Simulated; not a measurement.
# F6NaTl2Cd, r2SCAN: a self-consistent calculation at fixed positions

Program: an electronic-structure code (development build), plane waves with its own PAW datasets. The cell is a known structure type with other elements put in, at an estimated volume. It was generated, and needn't be a real material.

## Input

Lengths are in Å, energies in eV and positions fractional. Keys for the starting density, mixing and convergence are left out.

```yaml
crystal:
  lattice:
    - [0.0, 4.377113, 4.377113]
    - [4.377113, 0.0, 4.377113]
    - [4.377113, 4.377113, 0.0]
  atoms:
    - { symbol: F, position: [0.767, 0.233, 0.233] }
    - { symbol: F, position: [0.233, 0.767, 0.233] }
    - { symbol: F, position: [0.233, 0.767, 0.767] }
    - { symbol: F, position: [0.767, 0.233, 0.767] }
    - { symbol: F, position: [0.233, 0.233, 0.767] }
    - { symbol: F, position: [0.767, 0.767, 0.233] }
    - { symbol: Na, position: [0.5, 0.5, 0.5] }
    - { symbol: Tl, position: [0.25, 0.25, 0.25] }
    - { symbol: Tl, position: [0.75, 0.75, 0.75] }
    - { symbol: Cd, position: [0.0, 0.0, 0.0] }
kpoints:
  mp_grid: { grid: [4, 4, 4], shift: [0.0, 0.0, 0.0] }
magnetization:
  spin_polarized: false
scf:
  occupations: { method: fermi_dirac }
  lower_state_search: "off"
hamiltonian:
  pseudopotentials: { kind: paw }
  xc: r2scan
basis:
  ecutwfc: 500
```

## Result

- Free energy: -37535.6721 eV per cell, -3753.5672 eV per atom (its zero depends on the PAW datasets)
- Energy extrapolated to zero smearing: -37535.5547 eV per cell
- Valence electrons: 97
- k-points at the start of the run: 8
- Spin: not polarised

Electrons near each atom are the smooth valence density's integral over a sphere (radii in Å: F 0.96, Na 1.40, Tl 1.40, Cd 1.40). The spheres may overlap, only waves up to 11 Å⁻¹ are summed, and the values aren't ionic charges.

| Atom | Electrons |
|---|---|
| F 1 | 6.70 |
| F 2 | 6.70 |
| F 3 | 6.70 |
| F 4 | 6.70 |
| F 5 | 6.70 |
| F 6 | 6.70 |
| Na 7 | 8.34 |
| Tl 8 | 11.06 |
| Tl 9 | 11.06 |
| Cd 10 | 19.24 |

Long-wave Fourier components of the smooth valence density, as its integral over the cell times exp(-iG·r), in electrons:

| h k l | d, Å | Re | Im |
|---|---|---|---|
| 0 0 1 | 5.054 | 13.2 | 0.00 |
| 0 1 0 | 5.054 | 13.2 | 0.00 |
| 1 0 0 | 5.054 | 13.2 | 0.00 |
| 1 1 1 | 5.054 | 13.2 | 0.00 |
| 0 1 1 | 4.377 | 18.0 | 0.00 |
| 1 0 1 | 4.377 | 18.0 | 0.00 |
| 1 1 0 | 4.377 | 18.0 | 0.00 |
| 0 1 -1 | 3.095 | 24.0 | 0.00 |
| 1 0 -1 | 3.095 | 24.0 | 0.00 |
| 1 1 2 | 3.095 | 24.0 | 0.00 |
| 1 2 1 | 3.095 | 24.0 | 0.00 |
| 1 -1 0 | 3.095 | 24.0 | 0.00 |
| 2 1 1 | 3.095 | 24.0 | 0.00 |
| 0 1 2 | 2.639 | 4.89 | 0.00 |

This state isn't known to be the ground state.
